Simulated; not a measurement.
# NiO2H2, HSE06: a self-consistent calculation at fixed positions

Program: an electronic-structure code (development build), plane waves with its own PAW datasets. The cell is strained, with displaced atoms. It was generated, and needn't be a real material.

## Input

Lengths are in Å, energies in eV and positions fractional. Keys for the starting density, mixing and convergence are left out.

```yaml
crystal:
  lattice:
    - [3.131927, -0.014125, 0.002355]
    - [-1.578196, 2.749304, 0.014565]
    - [0.003468, 0.026776, 4.596946]
  atoms:
    - { symbol: Ni, position: [0.004284, 0.020304, 0.003575], spin: 2.0 }
    - { symbol: O, position: [0.352891, 0.687877, 0.209755] }
    - { symbol: O, position: [0.664978, 0.337896, 0.790873] }
    - { symbol: H, position: [0.302297, 0.636712, 0.463591] }
    - { symbol: H, position: [0.656705, 0.324899, 0.543103] }
kpoints:
  mp_grid: { grid: [4, 4, 2], shift: [0, 0, 0] }
magnetization:
  spin_polarized: true
scf:
  occupations: { method: cold, width: 0.1649 }
hamiltonian:
  pseudopotentials: { kind: paw }
  xc: hse06
basis:
  ecutwfc: 420
```

## Result

The hybrid ran on the mesh above. Its free energy and density were then corrected to a 7×7×4 mesh, by adding the change that a PBE run showed between the two meshes.

- Free energy: -7003.6484 eV per cell, -1400.7297 eV per atom (its zero depends on the PAW datasets)
- Valence electrons: 32
- k-points at the start of the run: 20
- Spin: collinear
- Total spin moment of the cell: about 2.0 μB

Electrons near each atom are the smooth valence density's integral over a sphere (radii in Å: Ni 1.38, O 0.95, H 0.66). The spheres may overlap, only waves up to 11 Å⁻¹ are summed, and the values aren't ionic charges. The spin moments are the program's own, from other spheres that don't overlap.

| Atom | Electrons | Spin moment, μB |
|---|---|---|
| Ni 1 | 17.71 | 1.71 |
| O 2 | 5.75 | 0.08 |
| O 3 | 5.76 | 0.07 |
| H 4 | 0.67 | 0.00 |
| H 5 | 0.71 | 0.00 |

Long-wave Fourier components of the smooth valence density, as its integral over the cell times exp(-iG·r), in electrons:

| h k l | d, Å | Re | Im |
|---|---|---|---|
| 0 0 1 | 4.597 | 16.9 | -0.32 |
| 0 1 0 | 2.742 | 8.48 | -1.39 |
| 1 -1 0 | 2.730 | 8.27 | 1.18 |
| 1 0 0 | 2.709 | 7.79 | -0.13 |
| 0 1 1 | 2.367 | 17.8 | -2.18 |
| 1 -1 -1 | 2.352 | 4.80 | 1.28 |
| 0 1 -1 | 2.343 | 4.82 | -0.65 |
| 1 -1 1 | 2.343 | 17.6 | 1.03 |
| 1 0 1 | 2.341 | 5.02 | -0.18 |
| 1 0 -1 | 2.327 | 17.1 | -0.25 |
| 0 0 2 | 2.298 | 5.84 | -0.52 |
| 0 1 2 | 1.772 | 12.9 | -2.00 |
| 1 -1 -2 | 1.762 | 9.35 | 1.37 |
| 1 0 2 | 1.759 | 9.85 | -0.70 |

This state isn't known to be the ground state.
